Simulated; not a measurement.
# F6Rb2KCr, PBE: a self-consistent calculation at fixed positions

Program: an electronic-structure code (development build), plane waves with its own PAW datasets. The cell is strained, with displaced atoms. It was generated, and needn't be a real material.

## Input

Lengths are in Å, energies in eV and positions fractional. Keys for the starting density, mixing and convergence are left out.

```yaml
crystal:
  lattice:
    - [-0.072832, 4.24634, 4.238836]
    - [4.271073, -0.063592, 4.229596]
    - [4.256485, 4.222513, -0.049005]
  atoms:
    - { symbol: F, position: [0.794538, 0.213565, 0.21416] }
    - { symbol: F, position: [0.236037, 0.768651, 0.22767] }
    - { symbol: F, position: [0.224596, 0.774383, 0.772306] }
    - { symbol: F, position: [0.796959, 0.209802, 0.766643] }
    - { symbol: F, position: [0.209364, 0.227462, 0.782417] }
    - { symbol: F, position: [0.764227, 0.772398, 0.243843] }
    - { symbol: Rb, position: [0.247617, 0.26151, 0.251203] }
    - { symbol: Rb, position: [0.757636, 0.769595, 0.739676] }
    - { symbol: K, position: [0.498152, 0.515438, 0.507083] }
    - { symbol: Cr, position: [0.992633, 0.007804, 0.004786] }
kpoints:
  mp_grid: { grid: [4, 4, 4], shift: [0.0, 0.0, 0.5] }
magnetization:
  spin_polarized: false
scf:
  occupations: { method: fermi_dirac }
  lower_state_search: "off"
hamiltonian:
  pseudopotentials: { kind: paw }
  xc: pbe
basis:
  ecutwfc: 420
```

## Result

- Free energy: -16309.1909 eV per cell, -1630.9191 eV per atom (its zero depends on the PAW datasets)
- Energy extrapolated to zero smearing: -16308.9867 eV per cell
- Valence electrons: 83
- k-points at the start of the run: 32
- Spin: not polarised

Electrons near each atom are the smooth valence density's integral over a sphere (radii in Å: F 0.96, Rb 1.40, K 1.40, Cr 1.40). The spheres may overlap, only waves up to 11 Å⁻¹ are summed, and the values aren't ionic charges.

| Atom | Electrons |
|---|---|
| F 1 | 6.76 |
| F 2 | 6.72 |
| F 3 | 6.72 |
| F 4 | 6.75 |
| F 5 | 6.74 |
| F 6 | 6.73 |
| Rb 7 | 7.46 |
| Rb 8 | 7.47 |
| K 9 | 8.10 |
| Cr 10 | 14.58 |

Long-wave Fourier components of the smooth valence density, as its integral over the cell times exp(-iG·r), in electrons:

| h k l | d, Å | Re | Im |
|---|---|---|---|
| 1 0 0 | 4.976 | 12.5 | 0.15 |
| 0 1 0 | 4.962 | 11.6 | 0.42 |
| 0 0 1 | 4.940 | 9.63 | -0.05 |
| 1 1 1 | 4.865 | 10.5 | 0.58 |
| 0 1 1 | 4.299 | 19.2 | -1.87 |
| 1 0 1 | 4.265 | 19.0 | 0.63 |
| 1 1 0 | 4.258 | 19.1 | -0.97 |
| 1 -1 0 | 3.059 | 13.7 | 5.83 |
| 1 0 -1 | 3.046 | 13.3 | -1.44 |
| 0 1 -1 | 3.028 | 12.6 | -2.97 |
| 1 2 1 | 3.005 | 12.6 | -3.48 |
| 2 1 1 | 2.999 | 12.9 | -1.35 |
| 1 1 2 | 2.997 | 12.5 | -3.49 |
| 1 -1 -1 | 2.611 | 2.09 | 0.98 |

This state isn't known to be the ground state.
